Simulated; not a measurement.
# Sn2Mn2F12, RPBE: a self-consistent calculation at fixed positions

Program: an electronic-structure code (development build), plane waves with its own PAW datasets. The cell is a slab in vacuum. It was generated, and needn't be a real material.

## Input

Lengths are in Å, energies in eV and positions fractional. Keys for the starting density, mixing and convergence are left out.

```yaml
crystal:
  lattice:
    - [5.3439, 0.0, 0.0]
    - [-0.238977, 5.488448, 0.0]
    - [0.0, 0.0, 23.97315819]
  atoms:
    - { symbol: Sn, position: [0.676691, 0.718132, 0.43723779] }
    - { symbol: Sn, position: [0.164251, 0.185404, 0.59362022] }
    - { symbol: Mn, position: [0.180055, 0.202918, 0.43808684] }
    - { symbol: Mn, position: [0.624558, 0.766432, 0.59381819] }
    - { symbol: F, position: [0.358451, 0.880444, 0.48834034] }
    - { symbol: F, position: [0.822754, 0.353769, 0.64543679] }
    - { symbol: F, position: [0.354731, 0.204755, 0.35456321] }
    - { symbol: F, position: [0.816295, 0.737, 0.51071039] }
    - { symbol: F, position: [0.777349, 0.006559, 0.42818988] }
    - { symbol: F, position: [0.265211, 0.548225, 0.56602171] }
    - { symbol: F, position: [0.03852, 0.542343, 0.41032101] }
    - { symbol: F, position: [0.463898, 0.061943, 0.57114828] }
    - { symbol: F, position: [0.4724, 0.689242, 0.3858942] }
    - { symbol: F, position: [0.955666, 0.172504, 0.53509495] }
    - { symbol: F, position: [0.508065, 0.295644, 0.47466037] }
    - { symbol: F, position: [0.023414, 0.838798, 0.63240706] }
kpoints:
  mp_grid: { grid: [4, 4, 1], shift: [0.5, 0.5, 0.0] }
magnetization:
  spin_polarized: false
scf:
  occupations: { method: fermi_dirac }
  lower_state_search: "off"
hamiltonian:
  pseudopotentials: { kind: paw }
  xc: rpbe
efield:
  axis: 3
  dipole_correction: true
  amplitude: -0.249
basis:
  ecutwfc: 420
```

## Result

- Free energy: -29585.2013 eV per cell, -1849.0751 eV per atom (its zero depends on the PAW datasets)
- Energy extrapolated to zero smearing: -29584.8423 eV per cell
- Valence electrons: 142
- k-points at the start of the run: 8
- Spin: not polarised

Electrons near each atom are the smooth valence density's integral over a sphere (radii in Å: Sn 1.40, Mn 1.40, F 0.96). The spheres may overlap, only waves up to 11 Å⁻¹ are summed, and the values aren't ionic charges.

| Atom | Electrons |
|---|---|
| Sn 1 | 14.10 |
| Sn 2 | 12.81 |
| Mn 3 | 13.78 |
| Mn 4 | 13.82 |
| F 5 | 6.66 |
| F 6 | 6.58 |
| F 7 | 6.51 |
| F 8 | 6.74 |
| F 9 | 6.94 |
| F 10 | 6.65 |
| F 11 | 6.63 |
| F 12 | 6.80 |
| F 13 | 6.90 |
| F 14 | 6.80 |
| F 15 | 6.63 |
| F 16 | 6.62 |

Long-wave Fourier components of the smooth valence density, as its integral over the cell times exp(-iG·r), in electrons:

| h k l | d, Å | Re | Im |
|---|---|---|---|
| 0 0 1 | 23.973 | -121 | 5.00 |
| 0 0 2 | 11.987 | 69.7 | -5.68 |
| 0 0 3 | 7.991 | -12.4 | 0.69 |
| 0 0 4 | 5.993 | -27.1 | 7.61 |
| 0 1 0 | 5.488 | 11.5 | 1.04 |
| 0 1 1 | 5.350 | -12.6 | 1.32 |
| 0 1 -1 | 5.350 | -9.29 | -5.24 |
| 1 0 0 | 5.339 | -5.12 | -3.69 |
| 1 0 1 | 5.211 | -0.01 | 11.5 |
| 1 0 -1 | 5.211 | 10.4 | -5.64 |
| 0 1 2 | 4.990 | 11.0 | -2.80 |
| 0 1 -2 | 4.990 | 7.30 | 9.21 |
| 1 0 2 | 4.877 | -0.63 | -10.7 |
| 1 0 -2 | 4.877 | -9.58 | 8.69 |

This state isn't known to be the ground state.
